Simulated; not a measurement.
# BaBr4, a composed functional: a self-consistent calculation at fixed positions

Program: an electronic-structure code (development build), plane waves with its own PAW datasets. The system is an isolated atom, molecule or cluster in a periodic box.

## Input

Lengths are in Å, energies in eV and positions fractional. Keys for the starting density, mixing and convergence are left out.

```yaml
crystal:
  lattice:
    - [11.505524, 0.0, 0.0]
    - [0.0, 11.505524, 0.0]
    - [0.0, 0.0, 11.505524]
  atoms:
    - { symbol: Ba, position: [0.5, 0.5, 0.5] }
    - { symbol: Br, position: [0.656181306, 0.656181306, 0.656181306] }
    - { symbol: Br, position: [0.656181306, 0.343818694, 0.343818694] }
    - { symbol: Br, position: [0.343818694, 0.656181306, 0.343818694] }
    - { symbol: Br, position: [0.343818694, 0.343818694, 0.656181306] }
kpoints:
  mp_grid: { grid: [1, 1, 1], shift: [0.0, 0.0, 0.0] }
magnetization:
  spin_polarized: false
scf:
  occupations: { method: gaussian, width: 0.0453 }
  lower_state_search: "off"
hamiltonian:
  pseudopotentials: { kind: paw }
  xc: { exchange: rpw86, correlation: pbe }
basis:
  ecutwfc: 420
```

## Result

- Free energy: -17279.8714 eV per cell, -3455.9743 eV per atom (its zero depends on the PAW datasets)
- Energy extrapolated to zero smearing: -17279.8307 eV per cell
- Valence electrons: 38
- k-points at the start of the run: 1
- Spin: not polarised

Electrons near each atom are the smooth valence density's integral over a sphere (radii in Å: Ba 1.40, Br 1.40). The spheres may overlap, only waves up to 11 Å⁻¹ are summed, and the values aren't ionic charges.

| Atom | Electrons |
|---|---|
| Ba 1 | 7.32 |
| Br 2 | 5.88 |
| Br 3 | 5.88 |
| Br 4 | 5.88 |
| Br 5 | 5.88 |

Long-wave Fourier components of the smooth valence density, as its integral over the cell times exp(-iG·r), in electrons:

| h k l | d, Å | Re | Im |
|---|---|---|---|
| 0 0 1 | 11.505 | -23.6 | 0.00 |
| 0 1 0 | 11.505 | -23.6 | 0.00 |
| 1 0 0 | 11.505 | -23.6 | 0.00 |
| 0 1 1 | 8.136 | 15.8 | 0.00 |
| 0 1 -1 | 8.136 | 15.8 | 0.00 |
| 1 0 1 | 8.136 | 15.8 | 0.00 |
| 1 0 -1 | 8.136 | 15.8 | 0.00 |
| 1 1 0 | 8.136 | 15.8 | 0.00 |
| 1 -1 0 | 8.136 | 15.8 | 0.00 |
| 1 1 1 | 6.643 | -11.5 | -13.6 |
| 1 1 -1 | 6.643 | -11.5 | 13.6 |
| 1 -1 1 | 6.643 | -11.5 | 13.6 |
| 1 -1 -1 | 6.643 | -11.5 | -13.6 |
| 0 0 2 | 5.753 | -1.50 | 0.00 |

This state isn't known to be the ground state.
